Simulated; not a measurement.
# Y2O4Cu2, r2SCAN: a self-consistent calculation at fixed positions

Program: an electronic-structure code (development build), plane waves with its own PAW datasets. The cell is strained, with displaced atoms. It was generated, and needn't be a real material.

## Input

Lengths are in Å, energies in eV and positions fractional. Keys for the starting density, mixing and convergence are left out.

```yaml
crystal:
  lattice:
    - [1.790762, 3.103229, -0.001566]
    - [-1.789193, 3.102323, -0.000849]
    - [-0.002311, -0.004494, 11.544574]
  atoms:
    - { symbol: "Y", position: [0.985156, 0.045582, 0.002871] }
    - { symbol: "Y", position: [0.992855, 0.007477, 0.496357] }
    - { symbol: O, position: [0.359344, 0.339782, 0.089623] }
    - { symbol: O, position: [0.643157, 0.678681, 0.59423] }
    - { symbol: O, position: [0.327301, 0.330909, 0.408168] }
    - { symbol: O, position: [0.632748, 0.707955, 0.915782] }
    - { symbol: Cu, position: [0.339379, 0.323337, 0.243085] }
    - { symbol: Cu, position: [0.678391, 0.66837, 0.744348] }
kpoints:
  mp_grid: { grid: [6, 6, 2], shift: [0.0, 0.0, 0.5] }
magnetization:
  spin_polarized: true
scf:
  occupations: { method: fermi_dirac }
hamiltonian:
  pseudopotentials: { kind: paw }
  xc: r2scan
basis:
  ecutwfc: 500
```

## Result

- Free energy: -23266.1447 eV per cell, -2908.2681 eV per atom (its zero depends on the PAW datasets)
- Energy extrapolated to zero smearing: -23266.1447 eV per cell
- Valence electrons: 84
- k-points at the start of the run: 36
- Spin: collinear, with every site's spin moment under 0.01 μB

Electrons near each atom are the smooth valence density's integral over a sphere (radii in Å: Y 1.40, O 0.95, Cu 1.40). The spheres may overlap, only waves up to 11 Å⁻¹ are summed, and the values aren't ionic charges.

| Atom | Electrons |
|---|---|
| Y 1 | 8.95 |
| Y 2 | 8.87 |
| O 3 | 5.79 |
| O 4 | 5.78 |
| O 5 | 5.73 |
| O 6 | 5.73 |
| Cu 7 | 18.98 |
| Cu 8 | 18.96 |

Long-wave Fourier components of the smooth valence density, as the integral over the cell of the density times exp(-iG·r), in electrons:

| h k l | d, Å | Re | Im |
|---|---|---|---|
| 0 0 1 | 11.545 | 0.41 | -0.49 |
| 0 0 2 | 5.772 | -8.14 | -2.92 |
| 0 0 3 | 3.848 | 0.83 | -0.86 |
| 1 1 0 | 3.103 | -13.9 | -0.36 |
| 1 0 0 | 3.102 | -14.6 | 0.92 |
| 0 1 0 | 3.100 | -11.2 | -1.46 |
| 1 1 -1 | 2.997 | -32.6 | 1.67 |
| 1 0 -1 | 2.996 | 32.0 | -1.17 |
| 1 1 1 | 2.996 | 33.1 | -0.66 |
| 1 0 1 | 2.995 | -34.2 | 0.39 |
| 0 1 -1 | 2.994 | 34.6 | -1.70 |
| 0 1 1 | 2.994 | -34.2 | -1.85 |
| 0 0 4 | 2.886 | 27.3 | 5.17 |
| 1 1 -2 | 2.734 | 21.0 | -1.42 |

This state isn't known to be the ground state.
